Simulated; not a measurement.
# SrNi, a composed functional: a self-consistent calculation at fixed positions

Program: an electronic-structure code (development build), plane waves with its own PAW datasets. The cell is a known structure type with other elements put in, at an estimated volume. It was generated, and needn't be a real material.

## Input

Lengths are in Å, energies in eV and positions fractional. Keys for the starting density, mixing and convergence are left out.

```yaml
crystal:
  lattice:
    - [0.0, 2.814056, 2.814056]
    - [2.814056, 0.0, 2.814056]
    - [2.814056, 2.814056, 0.0]
  atoms:
    - { symbol: Sr, position: [0.0, 0.0, 0.0] }
    - { symbol: Ni, position: [0.5, 0.5, 0.5] }
kpoints:
  mp_grid: { grid: [6, 6, 6], shift: [0.0, 0.0, 0.0] }
magnetization:
  spin_polarized: false
scf:
  occupations: { method: fermi_dirac }
  lower_state_search: "off"
hamiltonian:
  pseudopotentials: { kind: paw }
  xc:
    exchange: { pbe: { weight: 1.0, kappa: 0.639, mu: 0.1109 } }
    correlation: pbe
basis:
  ecutwfc: 420
```

## Result

- Free energy: -9268.6120 eV per cell, -4634.3060 eV per atom (its zero depends on the PAW datasets)
- Energy extrapolated to zero smearing: -9268.6034 eV per cell
- Valence electrons: 28
- k-points at the start of the run: 16
- Spin: not polarised

Electrons near each atom are the smooth valence density's integral over a sphere (radii in Å: Sr 1.40, Ni 1.38). The spheres may overlap, only waves up to 11 Å⁻¹ are summed, and the values aren't ionic charges.

| Atom | Electrons |
|---|---|
| Sr 1 | 8.25 |
| Ni 2 | 17.42 |

Long-wave Fourier components of the smooth valence density, as its integral over the cell times exp(-iG·r), in electrons:

| h k l | d, Å | Re | Im |
|---|---|---|---|
| 1 1 1 | 3.249 | -9.09 | 0.00 |
| 0 0 1 | 3.249 | -9.09 | 0.00 |
| 0 1 0 | 3.249 | -9.09 | 0.00 |
| 1 0 0 | 3.249 | -9.09 | 0.00 |
| 0 1 1 | 2.814 | 17.5 | 0.00 |
| 1 0 1 | 2.814 | 17.5 | 0.00 |
| 1 1 0 | 2.814 | 17.5 | 0.00 |
| 0 1 -1 | 1.990 | 12.8 | 0.00 |
| 1 0 -1 | 1.990 | 12.8 | 0.00 |
| 1 1 2 | 1.990 | 12.8 | 0.00 |
| 1 2 1 | 1.990 | 12.8 | 0.00 |
| 1 -1 0 | 1.990 | 12.8 | 0.00 |
| 2 1 1 | 1.990 | 12.8 | 0.00 |
| 0 1 2 | 1.697 | -7.65 | 0.00 |

This state isn't known to be the ground state.
